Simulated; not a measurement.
# O4Ru2, PBE: a self-consistent calculation at fixed positions

Program: an electronic-structure code (development build), plane waves with its own PAW datasets. The system is an isolated atom, molecule or cluster in a periodic box.

## Input

Lengths are in Å, energies in eV and positions fractional. Keys for the starting density, mixing and convergence are left out.

```yaml
crystal:
  lattice:
    - [10.013176, 0.0, 0.0]
    - [0.0, 10.432195, 0.0]
    - [0.0, 0.0, 10.71277]
  atoms:
    - { symbol: O, position: [0.618935039, 0.524060809, 0.44305601] }
    - { symbol: Ru, position: [0.473432504, 0.640923953, 0.498210771] }
    - { symbol: O, position: [0.570169935, 0.648229437, 0.657442538] }
    - { symbol: Ru, position: [0.525232471, 0.351770563, 0.489451451] }
    - { symbol: O, position: [0.633508956, 0.361438848, 0.641602896] }
    - { symbol: O, position: [0.366491044, 0.629824976, 0.342557462] }
kpoints:
  mp_grid: { grid: [1, 1, 1], shift: [0.0, 0.0, 0.0] }
magnetization:
  spin_polarized: false
scf:
  occupations: { method: fermi_dirac, width: 0.0327 }
  lower_state_search: "off"
hamiltonian:
  pseudopotentials: { kind: paw }
  xc: pbe
basis:
  ecutwfc: 420
```

## Result

- Free energy: -14011.1965 eV per cell, -2335.1994 eV per atom (its zero depends on the PAW datasets)
- Energy extrapolated to zero smearing: -14011.1561 eV per cell
- Valence electrons: 56
- k-points at the start of the run: 1
- Spin: not polarised

Electrons near each atom are the smooth valence density's integral over a sphere (radii in Å: O 0.95, Ru 1.40). The spheres may overlap, only waves up to 11 Å⁻¹ are summed, and the values aren't ionic charges.

| Atom | Electrons |
|---|---|
| O 1 | 5.43 |
| Ru 2 | 14.95 |
| O 3 | 5.34 |
| Ru 4 | 14.71 |
| O 5 | 5.31 |
| O 6 | 5.35 |

Long-wave Fourier components of the smooth valence density, as its integral over the cell times exp(-iG·r), in electrons:

| h k l | d, Å | Re | Im |
|---|---|---|---|
| 0 0 1 | 10.713 | -45.7 | 1.45 |
| 0 1 0 | 10.432 | -36.0 | 5.18 |
| 1 0 0 | 10.013 | -47.0 | 6.57 |
| 0 1 1 | 7.474 | 32.4 | -2.35 |
| 0 1 -1 | 7.474 | 26.6 | -2.73 |
| 1 0 1 | 7.315 | 31.7 | -7.02 |
| 1 0 -1 | 7.315 | 46.9 | -3.70 |
| 1 1 0 | 7.224 | 37.3 | -9.38 |
| 1 -1 0 | 7.224 | 22.3 | -0.65 |
| 1 1 1 | 5.989 | -27.1 | 4.99 |
| 1 1 -1 | 5.989 | -34.0 | 7.89 |
| 1 -1 1 | 5.989 | -14.3 | 4.09 |
| 1 -1 -1 | 5.989 | -24.5 | 0.20 |
| 0 0 2 | 5.356 | 24.6 | 0.23 |

This state isn't known to be the ground state.
